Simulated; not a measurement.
# InPrAg2, a composed functional: a self-consistent calculation at fixed positions

Program: an electronic-structure code (development build), plane waves with its own PAW datasets. The cell matches entry 1509648 of the Crystallography Open Database, at 1.027 times its volume per atom.

## Input

Lengths are in Å, energies in eV and positions fractional. Keys for the starting density, mixing and convergence are left out.

```yaml
crystal:
  lattice:
    - [0.0, 3.5692953, 3.5692953]
    - [3.5692953, 0.0, 3.5692953]
    - [3.5692953, 3.5692953, 0.0]
  atoms:
    - { symbol: In, position: [0.0, 0.0, 0.0] }
    - { symbol: Pr, position: [0.5, 0.5, 0.5], spin: 2.0 }
    - { symbol: Ag, position: [0.25, 0.25, 0.25] }
    - { symbol: Ag, position: [0.75, 0.75, 0.75] }
kpoints:
  mp_grid: { grid: [3, 3, 3], shift: [0, 0, 0] }
magnetization:
  spin_polarized: true
scf:
  occupations: { method: fermi_dirac }
hamiltonian:
  pseudopotentials: { kind: paw }
  xc: { exchange: pbesol, correlation: pbesol, exx: { coeff: 0.35 } }
basis:
  ecutwfc: 420
```

## Result

The hybrid ran on the mesh above. Its free energy and density were then corrected to a 5×5×5 mesh, by adding the change that a PBEsol run showed between the two meshes.

- Free energy: -27546.8391 eV per cell, -6886.7098 eV per atom (its zero depends on the PAW datasets)
- Valence electrons: 64
- Spin: collinear
- Total spin moment of the cell: about 2.3 μB

Electrons near each atom are the smooth valence density's integral over a sphere (radii in Å: In 1.40, Pr 1.40, Ag 1.40). The spheres may overlap, only waves up to 11 Å⁻¹ are summed, and the values aren't ionic charges. The spin moments are the program's own, from other spheres that don't overlap.

| Atom | Electrons | Spin moment, μB |
|---|---|---|
| In 1 | 11.43 | 0.02 |
| Pr 2 | 10.32 | 2.08 |
| Ag 3 | 18.12 | 0.03 |
| Ag 4 | 18.12 | 0.03 |

Long-wave Fourier components of the smooth valence density, as its integral over the cell times exp(-iG·r), in electrons:

| h k l | d, Å | Re | Im |
|---|---|---|---|
| 0 0 1 | 4.122 | 1.63 | 0.00 |
| 0 1 0 | 4.122 | 1.63 | 0.00 |
| 1 0 0 | 4.122 | 1.61 | 0.00 |
| 1 1 1 | 4.122 | 1.62 | 0.00 |
| 0 1 1 | 3.569 | -12.8 | 0.00 |
| 1 0 1 | 3.569 | -12.8 | 0.00 |
| 1 1 0 | 3.569 | -12.8 | 0.00 |
| 0 1 -1 | 2.524 | 32.4 | 0.00 |
| 1 0 -1 | 2.524 | 32.4 | 0.00 |
| 1 1 2 | 2.524 | 32.4 | 0.00 |
| 1 -1 0 | 2.524 | 32.3 | 0.00 |
| 1 2 1 | 2.524 | 32.3 | 0.00 |
| 2 1 1 | 2.524 | 32.3 | 0.00 |
| 0 1 2 | 2.152 | 2.25 | 0.00 |

This state isn't known to be the ground state. An open f shell has many self-consistent states, and a run often ends in a higher one.
